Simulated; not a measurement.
# O3TiSm, r2SCAN: a self-consistent calculation at fixed positions

Program: an electronic-structure code (development build), plane waves with its own PAW datasets. The cell is a known structure type with other elements put in, then strained and with its atoms displaced. It was generated, and needn't be a real material.

## Input

Lengths are in Å, energies in eV and positions fractional. Keys for the starting density, mixing and convergence are left out.

```yaml
crystal:
  lattice:
    - [4.013097, 0.047104, -0.022547]
    - [0.047104, 3.915885, 0.040441]
    - [-0.022547, 0.040441, 4.077399]
  symmetry: { detect: false, time_reversal: true }
  atoms:
    - { symbol: O, position: [0.497158, 0.504623, 0.974775] }
    - { symbol: O, position: [0.998202, 0.499356, 0.509543] }
    - { symbol: O, position: [0.51031, 0.018142, 0.489503] }
    - { symbol: Ti, position: [0.487835, 0.491725, 0.500188], spin: 1.0 }
    - { symbol: Sm, position: [0.003231, 0.976028, 0.013985], spin: -5.0 }
kpoints:
  mp_grid: { grid: [5, 5, 5], shift: [0.5, 0.0, 0.0] }
magnetization:
  spin_polarized: true
  magnetic_field: -134.05
scf:
  occupations: { method: fermi_dirac }
  lower_state_search: "off"
hamiltonian:
  pseudopotentials: { kind: paw }
  xc: r2scan
basis:
  ecutwfc: 500
```

## Result

- Free energy: -12477.6843 eV per cell, -2495.5369 eV per atom (its zero depends on the PAW datasets)
- Energy extrapolated to zero smearing: -12477.6347 eV per cell
- Valence electrons: 46
- k-points at the start of the run: 63
- Spin: collinear
- Total spin moment of the cell: about -5.8 μB

Electrons near each atom are the smooth valence density's integral over a sphere (radii in Å: O 0.95, Ti 1.40, Sm 1.40). The spheres may overlap, only waves up to 11 Å⁻¹ are summed, and the values aren't ionic charges. The spin moments are the program's own, from other spheres that don't overlap.

| Atom | Electrons | Spin moment, μB |
|---|---|---|
| O 1 | 5.72 | 0.03 |
| O 2 | 5.73 | 0.02 |
| O 3 | 5.76 | 0.02 |
| Ti 4 | 11.82 | -0.07 |
| Sm 5 | 13.62 | -5.59 |

Long-wave Fourier components of the smooth valence density, as its integral over the cell times exp(-iG·r), in electrons:

| h k l | d, Å | Re | Im |
|---|---|---|---|
| 0 0 1 | 4.077 | -2.99 | -0.16 |
| 1 0 0 | 4.012 | -2.87 | -0.58 |
| 0 1 0 | 3.914 | -3.07 | 0.71 |
| 1 0 -1 | 2.876 | 10.9 | 0.85 |
| 0 1 1 | 2.853 | 10.8 | 0.27 |
| 1 0 1 | 2.843 | 10.8 | -0.95 |
| 1 1 0 | 2.836 | 10.7 | 2.65 |
| 0 1 -1 | 2.795 | 10.5 | 4.19 |
| 1 -1 0 | 2.769 | 10.4 | -1.27 |
| 1 1 1 | 2.335 | 12.0 | -0.50 |
| 1 1 -1 | 2.321 | 11.6 | -0.58 |
| 1 -1 -1 | 2.315 | 11.8 | -0.92 |
| 1 -1 1 | 2.267 | 11.2 | -0.79 |
| 0 0 2 | 2.038 | 19.4 | 0.08 |

This state isn't known to be the ground state. An open f shell has many self-consistent states, and a run often ends in a higher one.
